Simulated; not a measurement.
# Ge2Ru2Yb, a composed functional: a self-consistent calculation at fixed positions

Program: an electronic-structure code (development build), plane waves with its own PAW datasets. The cell is strained, with displaced atoms. It was generated, and needn't be a real material.

## Input

Lengths are in Å, energies in eV and positions fractional. Keys for the starting density, mixing and convergence are left out.

```yaml
crystal:
  lattice:
    - [-0.010642, 4.250656, 0.061067]
    - [4.214494, -0.010642, 0.003852]
    - [2.097452, 2.049082, -4.944956]
  atoms:
    - { symbol: Ge, position: [0.358333, 0.378265, 0.25281] }
    - { symbol: Ge, position: [0.622452, 0.622238, 0.743156] }
    - { symbol: Ru, position: [0.755194, 0.245135, 0.491429] }
    - { symbol: Ru, position: [0.251877, 0.759733, 0.500243] }
    - { symbol: Yb, position: [0.998311, 0.993924, 0.989264] }
kpoints:
  mp_grid: { grid: [3, 3, 2], shift: [0, 0, 0] }
magnetization:
  spin_polarized: false
scf:
  occupations: { method: fermi_dirac, width: 0.0232 }
hamiltonian:
  pseudopotentials: { kind: paw }
  xc:
    exchange: hjs_pbesol
    correlation: pbesol
    exx: { coeff: 0.293, omega: 0.246 }
basis:
  ecutwfc: 420
```

## Result

The hybrid ran on the mesh above. Its free energy and density were then corrected to a 5×5×4 mesh, by adding the change that a PBEsol run showed between the two meshes.

- Free energy: -33927.7087 eV per cell, -6785.5417 eV per atom (its zero depends on the PAW datasets)
- Valence electrons: 84
- k-points at the start of the run: 10
- Spin: not polarised

Electrons near each atom are the smooth valence density's integral over a sphere (radii in Å: Ge 1.40, Ru 1.40, Yb 1.40). The spheres may overlap, only waves up to 11 Å⁻¹ are summed, and the values aren't ionic charges.

| Atom | Electrons |
|---|---|
| Ge 1 | 13.49 |
| Ge 2 | 13.47 |
| Ru 3 | 15.40 |
| Ru 4 | 15.41 |
| Yb 5 | 22.08 |

Long-wave Fourier components of the smooth valence density, as its integral over the cell times exp(-iG·r), in electrons:

| h k l | d, Å | Re | Im |
|---|---|---|---|
| 0 0 1 | 4.976 | -6.85 | 0.68 |
| 1 0 0 | 3.949 | 4.27 | -0.70 |
| 0 1 0 | 3.884 | 4.03 | 0.73 |
| 0 1 1 | 3.878 | 2.20 | 1.80 |
| 1 0 1 | 3.868 | 3.44 | 0.32 |
| 1 -1 0 | 3.000 | 16.5 | 0.89 |
| 1 1 1 | 2.985 | 16.4 | 3.53 |
| 1 0 -1 | 2.652 | 28.2 | -0.19 |
| 0 1 -1 | 2.609 | 27.5 | -0.61 |
| 0 1 2 | 2.604 | 30.1 | 2.98 |
| 1 -1 -1 | 2.591 | 29.9 | -2.06 |
| 1 1 0 | 2.584 | 31.1 | 0.08 |
| 1 0 2 | 2.579 | 26.7 | 3.24 |
| 1 -1 1 | 2.548 | 31.6 | 0.93 |

This state isn't known to be the ground state.
